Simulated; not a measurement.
# CdTe, r2SCAN: a self-consistent calculation at fixed positions

Program: an electronic-structure code (development build), plane waves with its own PAW datasets. The cell matches entry 1010536 of the Crystallography Open Database, at 1.018 times its volume per atom.

## Input

Lengths are in Å, energies in eV and positions fractional. Keys for the starting density, mixing and convergence are left out.

```yaml
crystal:
  lattice:
    - [0.0, 3.224669, 3.224669]
    - [3.224669, 0.0, 3.224669]
    - [3.224669, 3.224669, 0.0]
  atoms:
    - { symbol: Cd, position: [0.0, 0.0, 0.0] }
    - { symbol: Te, position: [0.5, 0.5, 0.5] }
kpoints:
  mp_grid: { grid: [5, 5, 5], shift: [0.0, 0.0, 0.0] }
magnetization:
  spin_polarized: false
scf:
  occupations: { method: fermi_dirac }
  lower_state_search: "off"
hamiltonian:
  pseudopotentials: { kind: paw }
  xc: r2scan
basis:
  ecutwfc: 500
```

## Result

- Free energy: -15263.5621 eV per cell, -7631.7811 eV per atom (its zero depends on the PAW datasets)
- Energy extrapolated to zero smearing: -15263.5478 eV per cell
- Valence electrons: 36
- k-points at the start of the run: 10
- Spin: not polarised

Electrons near each atom are the smooth valence density's integral over a sphere (radii in Å: Cd 1.40, Te 1.40). The spheres may overlap, only waves up to 11 Å⁻¹ are summed, and the values aren't ionic charges.

| Atom | Electrons |
|---|---|
| Cd 1 | 18.45 |
| Te 2 | 14.04 |

Long-wave Fourier components of the smooth valence density, as its integral over the cell times exp(-iG·r), in electrons:

| h k l | d, Å | Re | Im |
|---|---|---|---|
| 0 0 1 | 3.724 | 4.06 | 0.00 |
| 0 1 0 | 3.724 | 4.06 | 0.00 |
| 1 0 0 | 3.724 | 4.06 | 0.00 |
| 1 1 1 | 3.724 | 4.06 | 0.00 |
| 0 1 1 | 3.225 | 24.0 | 0.00 |
| 1 0 1 | 3.225 | 24.0 | 0.00 |
| 1 1 0 | 3.225 | 24.0 | 0.00 |
| 0 1 -1 | 2.280 | 17.8 | 0.00 |
| 1 0 -1 | 2.280 | 17.8 | 0.00 |
| 1 1 2 | 2.280 | 17.8 | 0.00 |
| 1 2 1 | 2.280 | 17.8 | 0.00 |
| 1 -1 0 | 2.280 | 17.8 | 0.00 |
| 2 1 1 | 2.280 | 17.8 | 0.00 |
| 1 1 -1 | 1.944 | 3.28 | 0.00 |

This state isn't known to be the ground state.
